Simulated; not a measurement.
# Cl5ISc2Cs2, r2SCAN: a self-consistent calculation at fixed positions

Program: an electronic-structure code (development build), plane waves with its own PAW datasets. The cell is a crystal's, with a point defect. It was generated, and needn't be a real material.

## Input

Lengths are in Å, energies in eV and positions fractional. Keys for the starting density, mixing and convergence are left out.

```yaml
crystal:
  lattice:
    - [7.456533, -0.032665, 0.037598]
    - [-3.756555, 6.426719, -0.161961]
    - [0.030923, -0.135958, 6.260945]
  atoms:
    - { symbol: Cl, position: [0.162519, 0.835431, 0.249873] }
    - { symbol: Cl, position: [0.333568, 0.16597, 0.752833] }
    - { symbol: I, position: [0.161064, 0.322975, 0.247291] }
    - { symbol: Cl, position: [0.833664, 0.15777, 0.758392] }
    - { symbol: Cl, position: [0.681238, 0.839577, 0.245282] }
    - { symbol: Cl, position: [0.839477, 0.670245, 0.748365] }
    - { symbol: Sc, position: [0.00352, 0.010835, 6.1e-05] }
    - { symbol: Sc, position: [0.992631, 0.991962, 0.497935] }
    - { symbol: Cs, position: [0.334691, 0.670153, 0.74499] }
    - { symbol: Cs, position: [0.668377, 0.335034, 0.252703] }
kpoints:
  mp_grid: { grid: [3, 3, 3], shift: [0.5, 0.5, 0.0] }
magnetization:
  spin_polarized: false
scf:
  occupations: { method: gaussian, width: 0.0217 }
  lower_state_search: "off"
hamiltonian:
  pseudopotentials: { kind: paw }
  xc: r2scan
total_charge: -1
basis:
  ecutwfc: 500
```

## Result

- Free energy: -28610.6079 eV per cell, -2861.0608 eV per atom (its zero depends on the PAW datasets)
- Energy extrapolated to zero smearing: -28610.6072 eV per cell
- Valence electrons: 93
- k-points at the start of the run: 14
- Spin: not polarised

Electrons near each atom are the smooth valence density's integral over a sphere (radii in Å: Cl 1.28, I 1.40, Sc 1.40, Cs 1.40). The spheres may overlap, only waves up to 11 Å⁻¹ are summed, and the values aren't ionic charges.

| Atom | Electrons |
|---|---|
| Cl 1 | 6.29 |
| Cl 2 | 6.28 |
| I 3 | 15.38 |
| Cl 4 | 6.30 |
| Cl 5 | 6.31 |
| Cl 6 | 6.28 |
| Sc 7 | 9.89 |
| Sc 8 | 9.77 |
| Cs 9 | 6.70 |
| Cs 10 | 6.70 |

Long-wave Fourier components of the smooth valence density, as its integral over the cell times exp(-iG·r), in electrons:

| h k l | d, Å | Re | Im |
|---|---|---|---|
| 1 -1 0 | 6.468 | 23.8 | 7.65 |
| 1 0 0 | 6.420 | 24.0 | -6.95 |
| 0 1 0 | 6.406 | 15.4 | -8.17 |
| 0 0 1 | 6.256 | 0.48 | -9.00 |
| 0 1 -1 | 4.577 | 8.19 | -4.90 |
| 1 -1 1 | 4.567 | 6.70 | -3.92 |
| 1 0 -1 | 4.512 | 6.59 | 4.59 |
| 1 0 1 | 4.450 | -6.08 | -5.43 |
| 1 -1 -1 | 4.430 | -6.26 | 5.63 |
| 0 1 1 | 4.380 | -7.24 | 1.89 |
| 2 -1 0 | 3.728 | 21.9 | 0.97 |
| 1 -2 0 | 3.719 | 7.05 | 2.00 |
| 1 1 0 | 3.692 | 7.00 | -0.27 |
| 1 -2 1 | 3.259 | -0.01 | 7.95 |

This state isn't known to be the ground state.
